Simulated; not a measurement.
# N5P3, a composed functional: a self-consistent calculation at fixed positions

Program: an electronic-structure code (development build), plane waves with its own PAW datasets. The cell matches entry 1531676 of the Crystallography Open Database, at 0.967 times its volume per atom.

## Input

Lengths are in Å, energies in eV and positions fractional. Keys for the starting density, mixing and convergence are left out.

```yaml
crystal:
  lattice:
    - [-6.36523412, 1.29218392, 2.17594174]
    - [6.36523412, -1.29218392, 2.17594174]
    - [6.36523412, 1.29218392, -2.17594174]
  atoms:
    - { symbol: "N", position: [0.0768, 0.9721, 0.8953] }
    - { symbol: "N", position: [0.0768, 0.1815, 0.1047] }
    - { symbol: "N", position: [0.015, 0.515, 0.5] }
    - { symbol: P, position: [0.458, 0.7771, 0.3191] }
    - { symbol: P, position: [0.458, 0.1389, 0.6809] }
    - { symbol: P, position: [0.311, 0.311, 0.0] }
    - { symbol: "N", position: [0.719, 0.9455, 0.2265] }
    - { symbol: "N", position: [0.719, 0.4925, 0.7735] }
kpoints:
  mp_grid: { grid: [8, 5, 7], shift: [0.0, 0.0, 0.5] }
magnetization:
  spin_polarized: false
scf:
  occupations: { method: methfessel_paxton, width: 0.0469 }
  lower_state_search: "off"
hamiltonian:
  pseudopotentials: { kind: paw }
  xc:
    exchange: { pbe: { weight: 1.0, kappa: 0.903, mu: 0.2006 } }
    correlation: pbe
basis:
  ecutwfc: 420
```

## Result

- Free energy: -4175.1105 eV per cell, -521.8888 eV per atom (its zero depends on the PAW datasets)
- Energy extrapolated to zero smearing: -4175.1105 eV per cell
- Valence electrons: 40
- k-points at the start of the run: 141
- Spin: not polarised

Electrons near each atom are the smooth valence density's integral over a sphere (radii in Å: N 1.02, P 1.39). The spheres may overlap, only waves up to 11 Å⁻¹ are summed, and the values aren't ionic charges.

| Atom | Electrons |
|---|---|
| N 1 | 5.51 |
| N 2 | 5.51 |
| N 3 | 5.45 |
| P 4 | 7.78 |
| P 5 | 7.78 |
| P 6 | 8.02 |
| N 7 | 5.46 |
| N 8 | 5.46 |

Long-wave Fourier components of the smooth valence density, as its integral over the cell times exp(-iG·r), in electrons:

| h k l | d, Å | Re | Im |
|---|---|---|---|
| 1 -1 -1 | 6.365 | -3.00 | 0.00 |
| 0 1 0 | 4.118 | 2.50 | -3.28 |
| 1 0 -1 | 4.118 | 2.50 | -3.28 |
| 2 -2 -2 | 3.183 | 4.53 | 0.00 |
| 1 -2 -1 | 3.038 | -8.93 | 3.61 |
| 2 -1 -2 | 3.038 | -8.93 | -3.61 |
| 0 0 1 | 2.533 | 2.85 | 0.00 |
| 1 -1 0 | 2.533 | 2.85 | 0.00 |
| 0 1 -1 | 2.222 | 4.70 | 1.60 |
| 1 0 0 | 2.222 | 4.70 | 1.60 |
| 1 -1 -2 | 2.207 | -4.94 | 0.00 |
| 2 -2 -1 | 2.207 | -4.94 | 0.00 |
| 2 -3 -2 | 2.198 | -6.83 | -5.53 |
| 3 -2 -3 | 2.198 | -6.83 | 5.53 |

This state isn't known to be the ground state.
